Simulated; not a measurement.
# BeF, PBE: a self-consistent calculation at fixed positions

Program: an electronic-structure code (development build), plane waves with its own PAW datasets. The cell is a known structure type with other elements put in, then strained and with its atoms displaced. It was generated, and needn't be a real material.

## Input

Lengths are in Å, energies in eV and positions fractional. Keys for the starting density, mixing and convergence are left out.

```yaml
crystal:
  lattice:
    - [0.019488, 2.988708, 0.011805]
    - [2.999446, 0.019488, -0.000267]
    - [1.509684, 1.494526, -2.406416]
  atoms:
    - { symbol: Be, position: [0.02417, 0.940082, 0.056473] }
    - { symbol: F, position: [0.546388, 0.439209, 0.888122] }
kpoints:
  mp_grid: { grid: [7, 7, 7], shift: [0.5, 0.5, 0.0] }
magnetization:
  spin_polarized: false
scf:
  occupations: { method: fermi_dirac, width: 0.0267 }
  lower_state_search: "off"
hamiltonian:
  pseudopotentials: { kind: paw }
  xc: pbe
basis:
  ecutwfc: 420
```

## Result

- Free energy: -899.7420 eV per cell, -449.8710 eV per atom (its zero depends on the PAW datasets)
- Energy extrapolated to zero smearing: -899.7412 eV per cell
- Valence electrons: 9
- k-points at the start of the run: 172
- Spin: not polarised

Electrons near each atom are the smooth valence density's integral over a sphere (radii in Å: Be 1.31, F 0.96). The spheres may overlap, only waves up to 11 Å⁻¹ are summed, and the values aren't ionic charges.

| Atom | Electrons |
|---|---|
| Be 1 | 1.53 |
| F 2 | 6.67 |

Long-wave Fourier components of the smooth valence density, as its integral over the cell times exp(-iG·r), in electrons:

| h k l | d, Å | Re | Im |
|---|---|---|---|
| 1 0 0 | 2.550 | -4.50 | 1.37 |
| 0 1 1 | 2.547 | -2.09 | -4.31 |
| 0 1 0 | 2.547 | -4.36 | -1.76 |
| 1 0 1 | 2.531 | -4.30 | -2.03 |
| 0 0 1 | 2.412 | 3.70 | 3.00 |
| 1 1 1 | 2.131 | 2.97 | 3.01 |
| 1 -1 0 | 2.103 | 3.28 | -2.61 |
| 1 1 0 | 1.601 | 2.88 | 0.25 |
| 1 1 2 | 1.593 | 0.17 | 2.91 |
| 1 -1 -1 | 1.590 | 0.52 | -2.85 |
| 1 -1 1 | 1.581 | 2.86 | 0.12 |
| 0 2 1 | 1.500 | 0.23 | 2.60 |
| 2 0 1 | 1.494 | 2.56 | 0.34 |
| 1 0 -1 | 1.421 | -1.35 | 1.97 |

This state isn't known to be the ground state.
